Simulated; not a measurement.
# As2Zn2HgO8, LDA: a self-consistent calculation at fixed positions

Program: an electronic-structure code (development build), plane waves with its own PAW datasets. The cell is a known structure type with other elements put in, at an estimated volume. It was generated, and needn't be a real material.

## Input

Lengths are in Å, energies in eV and positions fractional. Keys for the starting density, mixing and convergence are left out.

```yaml
crystal:
  lattice:
    - [5.178203, 0.0, 0.0]
    - [0.387165, 6.797327, 0.0]
    - [-2.028407, -1.746413, 4.682806]
  atoms:
    - { symbol: As, position: [0.8647, 0.2761, 0.138] }
    - { symbol: As, position: [0.1353, 0.7239, 0.862] }
    - { symbol: Zn, position: [0.2303, 0.1857, 0.7357] }
    - { symbol: Zn, position: [0.7697, 0.8143, 0.2643] }
    - { symbol: Hg, position: [0.5, 0.5, 0.5] }
    - { symbol: O, position: [0.6336, 0.1554, 0.7986] }
    - { symbol: O, position: [0.3664, 0.8446, 0.2014] }
    - { symbol: O, position: [0.1838, 0.3332, 0.129] }
    - { symbol: O, position: [0.8162, 0.6668, 0.871] }
    - { symbol: O, position: [0.733, 0.5045, 0.2921] }
    - { symbol: O, position: [0.267, 0.4955, 0.7079] }
    - { symbol: O, position: [0.9082, 0.1212, 0.3429] }
    - { symbol: O, position: [0.0918, 0.8788, 0.6571] }
kpoints:
  mp_grid: { grid: [4, 3, 4], shift: [0.0, 0.0, 0.5] }
magnetization:
  spin_polarized: false
scf:
  occupations: { method: fermi_dirac, width: 0.0254 }
  lower_state_search: "off"
hamiltonian:
  pseudopotentials: { kind: paw }
  xc: lda
basis:
  ecutwfc: 420
```

## Result

- Free energy: -33997.7110 eV per cell, -2615.2085 eV per atom (its zero depends on the PAW datasets)
- Energy extrapolated to zero smearing: -33997.7110 eV per cell
- Valence electrons: 122
- k-points at the start of the run: 24
- Spin: not polarised

Electrons near each atom are the smooth valence density's integral over a sphere (radii in Å: As 1.40, Zn 1.40, Hg 1.40, O 0.95). The spheres may overlap, only waves up to 11 Å⁻¹ are summed, and the values aren't ionic charges.

| Atom | Electrons |
|---|---|
| As 1 | 16.38 |
| As 2 | 16.38 |
| Zn 3 | 11.43 |
| Zn 4 | 11.43 |
| Hg 5 | 19.24 |
| O 6 | 5.70 |
| O 7 | 5.70 |
| O 8 | 5.76 |
| O 9 | 5.76 |
| O 10 | 5.82 |
| O 11 | 5.82 |
| O 12 | 5.73 |
| O 13 | 5.73 |

Long-wave Fourier components of the smooth valence density, as its integral over the cell times exp(-iG·r), in electrons:

| h k l | d, Å | Re | Im |
|---|---|---|---|
| 0 1 0 | 6.369 | -15.9 | 0.00 |
| 1 0 0 | 4.781 | 7.35 | 0.00 |
| 0 0 1 | 4.683 | -0.30 | 0.00 |
| 0 1 -1 | 4.621 | 13.3 | 0.00 |
| 1 0 -1 | 4.250 | -11.4 | 0.00 |
| 1 1 -1 | 4.013 | 7.80 | 0.00 |
| 1 -1 0 | 3.987 | 13.4 | 0.00 |
| 1 1 0 | 3.679 | 15.4 | 0.00 |
| 0 1 1 | 3.267 | 4.48 | 0.00 |
| 0 2 -1 | 3.205 | -54.5 | 0.00 |
| 1 -1 -1 | 3.195 | -44.3 | 0.00 |
| 0 2 0 | 3.184 | -16.5 | 0.00 |
| 1 2 -1 | 2.910 | 18.1 | 0.00 |
| 1 -1 1 | 2.898 | -7.22 | 0.00 |

This state isn't known to be the ground state.
